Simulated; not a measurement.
# MnSbPd2, PBEsol: a self-consistent calculation at fixed positions

Program: an electronic-structure code (development build), plane waves with its own PAW datasets. The cell matches entry 1539371 of the Crystallography Open Database, at 0.966 times its volume per atom.

## Input

Lengths are in Å, energies in eV and positions fractional. Keys for the starting density, mixing and convergence are left out.

```yaml
crystal:
  lattice:
    - [0.0, 3.17342319, 3.17342319]
    - [3.17342319, 0.0, 3.17342319]
    - [3.17342319, 3.17342319, 0.0]
  atoms:
    - { symbol: Mn, position: [0.0, 0.0, 0.0], spin: -1.58, spin_axis: [0.70711, 0.70711, 0.0] }
    - { symbol: Sb, position: [0.5, 0.5, 0.5] }
    - { symbol: Pd, position: [0.25, 0.25, 0.25], spin: 4.0, spin_axis: [0.70711, 0.70711, 0.0] }
    - { symbol: Pd, position: [0.75, 0.75, 0.75], spin: -4.0, spin_axis: [0.70711, 0.70711, 0.0] }
kpoints:
  mp_grid: { grid: [5, 5, 5], shift: [0.0, 0.0, 0.0] }
magnetization:
  noncollinear: true
  spin_orbit: false
scf:
  occupations: { method: fermi_dirac, width: 0.0113 }
hamiltonian:
  pseudopotentials: { kind: paw }
  xc: pbesol
basis:
  ecutwfc: 420
```

## Result

- Free energy: -24091.2397 eV per cell, -6022.8099 eV per atom (its zero depends on the PAW datasets)
- Valence electrons: 66
- Spin: spinor wavefunctions
- Total spin moment of the cell: about (-2.9, -2.9, 0.0) μB

Electrons near each atom are the smooth valence density's integral over a sphere (radii in Å: Mn 1.40, Sb 1.40, Pd 1.40). The spheres may overlap, only waves up to 11 Å⁻¹ are summed, and the values aren't ionic charges. The spin moments are the program's own, under a smooth weight round each atom that overlaps its neighbours', so an atom can show some of a neighbour's spin and they needn't add up to the total.

| Atom | Electrons | Spin moment (x, y, z), μB |
|---|---|---|
| Mn 1 | 14.22 | -2.54, -2.54, 0.00 |
| Sb 2 | 13.27 | 0.01, 0.01, 0.00 |
| Pd 3 | 17.45 | -0.06, -0.06, 0.00 |
| Pd 4 | 17.45 | -0.06, -0.06, 0.00 |

Long-wave Fourier components of the smooth valence density, as its integral over the cell times exp(-iG·r), in electrons:

| h k l | d, Å | Re | Im |
|---|---|---|---|
| 0 0 1 | 3.664 | 1.27 | 0.00 |
| 0 1 0 | 3.664 | 1.27 | 0.00 |
| 1 0 0 | 3.664 | 1.27 | 0.00 |
| 1 1 1 | 3.664 | 1.27 | 0.00 |
| 0 1 1 | 3.173 | -4.39 | 0.00 |
| 1 0 1 | 3.173 | -4.39 | 0.00 |
| 1 1 0 | 3.173 | -4.39 | 0.00 |
| 0 1 -1 | 2.244 | 32.4 | 0.00 |
| 1 0 -1 | 2.244 | 32.4 | 0.00 |
| 1 1 2 | 2.244 | 32.4 | 0.00 |
| 1 2 1 | 2.244 | 32.4 | 0.00 |
| 1 -1 0 | 2.244 | 32.4 | 0.00 |
| 2 1 1 | 2.244 | 32.4 | 0.00 |
| 0 1 2 | 1.914 | 1.65 | 0.00 |

This state isn't known to be the ground state.
